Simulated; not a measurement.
# O, PBE: a self-consistent calculation at fixed positions

Program: an electronic-structure code (development build), plane waves with its own PAW datasets. The system is an isolated atom, molecule or cluster in a periodic box.

## Input

Lengths are in Å, energies in eV and positions fractional. Keys for the starting density, mixing and convergence are left out.

```yaml
crystal:
  lattice:
    - [8.198774, 0.0, 0.0]
    - [0.0, 7.308624, 0.0]
    - [0.0, 0.0, 8.913263]
  atoms:
    - { symbol: O, position: [0.900767, 0.560513, 0.083992] }
kpoints:
  mp_grid: { grid: [1, 1, 1], shift: [0.0, 0.0, 0.0] }
magnetization:
  spin_polarized: false
scf:
  occupations: { method: fermi_dirac }
  lower_state_search: "off"
hamiltonian:
  pseudopotentials: { kind: paw }
  xc: pbe
basis:
  ecutwfc: 420
```

## Result

- Free energy: -560.3388 eV per cell, -560.3388 eV per atom (its zero depends on the PAW datasets)
- Energy extrapolated to zero smearing: -560.1478 eV per cell
- Valence electrons: 6
- k-points at the start of the run: 1
- Spin: not polarised

Electrons near each atom are the smooth valence density's integral over a sphere (radii in Å: O 0.95). The spheres may overlap, only waves up to 11 Å⁻¹ are summed, and the values aren't ionic charges.

| Atom | Electrons |
|---|---|
| O 1 | 5.00 |

Long-wave Fourier components of the smooth valence density, as its integral over the cell times exp(-iG·r), in electrons:

| h k l | d, Å | Re | Im |
|---|---|---|---|
| 0 0 1 | 8.913 | 4.96 | -2.89 |
| 1 0 0 | 8.199 | 4.62 | 3.32 |
| 0 1 0 | 7.309 | -5.22 | 2.08 |
| 1 0 1 | 6.034 | 5.42 | 0.52 |
| 1 0 -1 | 6.034 | 2.22 | 4.98 |
| 0 1 1 | 5.652 | -3.31 | 4.24 |
| 0 1 -1 | 5.652 | -5.32 | -0.79 |
| 1 1 0 | 5.456 | -5.18 | -1.29 |
| 1 -1 0 | 5.456 | -2.87 | -4.50 |
| 1 1 1 | 4.653 | -4.91 | 1.44 |
| 1 1 -1 | 4.653 | -3.67 | -3.57 |
| 1 -1 1 | 4.653 | -4.55 | -2.34 |
| 1 -1 -1 | 4.653 | -0.20 | -5.11 |
| 0 0 2 | 4.457 | 2.49 | -4.39 |

This state isn't known to be the ground state.
